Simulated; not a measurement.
# Pd5Na, a composed functional: a self-consistent calculation at fixed positions

Program: an electronic-structure code (development build), plane waves with its own PAW datasets. The cell is a known structure type with other elements put in, at an estimated volume. It was generated, and needn't be a real material.

## Input

Lengths are in Å, energies in eV and positions fractional. Keys for the starting density, mixing and convergence are left out.

```yaml
crystal:
  lattice:
    - [2.639896, 4.57243, 0.0]
    - [-2.639896, 4.57243, 0.0]
    - [0.0, 0.0, 4.308919]
  atoms:
    - { symbol: Pd, position: [0.3333, 0.3334, 0.0] }
    - { symbol: Pd, position: [0.6666, 0.6667, 0.0] }
    - { symbol: Pd, position: [0.5, 0.5, 0.5] }
    - { symbol: Pd, position: [0.5, 0.0, 0.5] }
    - { symbol: Pd, position: [0.0, 0.5, 0.5] }
    - { symbol: Na, position: [0.0, 0.0, 0.0] }
kpoints:
  mp_grid: { grid: [2, 2, 3], shift: [0, 0, 0] }
magnetization:
  spin_polarized: false
scf:
  occupations: { method: fermi_dirac }
hamiltonian:
  pseudopotentials: { kind: paw }
  xc:
    exchange: hjs_pbesol
    correlation: pbesol
    exx: { coeff: 0.227, omega: 0.259 }
basis:
  ecutwfc: 420
```

## Result

The hybrid ran on the mesh above. Its free energy and density were then corrected to a 4×4×4 mesh, by adding the change that a PBEsol run showed between the two meshes.

- Free energy: -36104.6601 eV per cell, -6017.4434 eV per atom (its zero depends on the PAW datasets)
- Valence electrons: 99
- k-points at the start of the run: 6
- Spin: not polarised

Electrons near each atom are the smooth valence density's integral over a sphere (radii in Å: Pd 1.40, Na 1.40). The spheres may overlap, only waves up to 11 Å⁻¹ are summed, and the values aren't ionic charges.

| Atom | Electrons |
|---|---|
| Pd 1 | 17.37 |
| Pd 2 | 17.37 |
| Pd 3 | 17.43 |
| Pd 4 | 17.44 |
| Pd 5 | 17.44 |
| Na 6 | 8.30 |

Long-wave Fourier components of the smooth valence density, as its integral over the cell times exp(-iG·r), in electrons:

| h k l | d, Å | Re | Im |
|---|---|---|---|
| 0 1 0 | 4.572 | -21.8 | 0.00 |
| 1 0 0 | 4.572 | -21.8 | 0.00 |
| 1 1 0 | 4.572 | -21.9 | 0.00 |
| 0 0 1 | 4.309 | -6.85 | 0.00 |
| 0 1 1 | 3.136 | 6.72 | 0.00 |
| 0 1 -1 | 3.136 | 6.72 | 0.00 |
| 1 0 1 | 3.136 | 6.72 | 0.00 |
| 1 0 -1 | 3.136 | 6.72 | 0.00 |
| 1 1 1 | 3.136 | 6.73 | 0.00 |
| 1 1 -1 | 3.136 | 6.73 | 0.00 |
| 1 -1 0 | 2.640 | 16.6 | 0.01 |
| 1 2 0 | 2.640 | 16.6 | -0.01 |
| 2 1 0 | 2.640 | 16.6 | 0.01 |
| 0 2 0 | 2.286 | 23.6 | 0.01 |

This state isn't known to be the ground state.
